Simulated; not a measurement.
# Na2Cl, r2SCAN: a self-consistent calculation at fixed positions

Program: an electronic-structure code (development build), plane waves with its own PAW datasets. The cell is a known structure type with other elements put in, then strained and with its atoms displaced. It was generated, and needn't be a real material.

## Input

Lengths are in Å, energies in eV and positions fractional. Keys for the starting density, mixing and convergence are left out.

```yaml
crystal:
  lattice:
    - [-0.004468, 3.089336, 3.094058]
    - [3.081058, -0.000306, 3.089895]
    - [3.077532, 3.081648, 0.00322]
  atoms:
    - { symbol: Na, position: [0.252433, 0.236177, 0.245902] }
    - { symbol: Na, position: [0.756546, 0.74723, 0.749746] }
    - { symbol: Cl, position: [0.015259, 0.996557, 0.005992] }
kpoints:
  mp_grid: { grid: [5, 5, 5], shift: [0.5, 0.5, 0.0] }
magnetization:
  spin_polarized: false
scf:
  occupations: { method: gaussian, width: 0.0622 }
  lower_state_search: "off"
hamiltonian:
  pseudopotentials: { kind: paw }
  xc: r2scan
basis:
  ecutwfc: 500
```

## Result

- Free energy: -4063.1281 eV per cell, -1354.3760 eV per atom (its zero depends on the PAW datasets)
- Energy extrapolated to zero smearing: -4063.1274 eV per cell
- Valence electrons: 25
- k-points at the start of the run: 63
- Spin: not polarised

Electrons near each atom are the smooth valence density's integral over a sphere (radii in Å: Na 1.40, Cl 1.28). The spheres may overlap, only waves up to 11 Å⁻¹ are summed, and the values aren't ionic charges.

| Atom | Electrons |
|---|---|
| Na 1 | 8.40 |
| Na 2 | 8.39 |
| Cl 3 | 6.33 |

Long-wave Fourier components of the smooth valence density, as its integral over the cell times exp(-iG·r), in electrons:

| h k l | d, Å | Re | Im |
|---|---|---|---|
| 1 0 0 | 3.570 | 4.41 | -0.42 |
| 0 1 0 | 3.563 | 4.73 | 0.12 |
| 1 1 1 | 3.563 | 3.37 | -0.52 |
| 0 0 1 | 3.558 | 4.40 | -0.16 |
| 1 1 0 | 3.090 | -9.67 | -0.60 |
| 1 0 1 | 3.086 | -9.70 | -0.31 |
| 0 1 1 | 3.082 | -9.62 | -0.95 |
| 2 1 1 | 2.186 | 13.1 | -0.28 |
| 1 -1 0 | 2.183 | 13.2 | -1.13 |
| 1 0 -1 | 2.182 | 13.2 | -0.58 |
| 1 2 1 | 2.182 | 13.1 | 0.84 |
| 0 1 -1 | 2.181 | 13.2 | 0.55 |
| 1 1 2 | 2.178 | 13.1 | 0.30 |
| 2 1 0 | 1.865 | 0.40 | -0.18 |

This state isn't known to be the ground state.
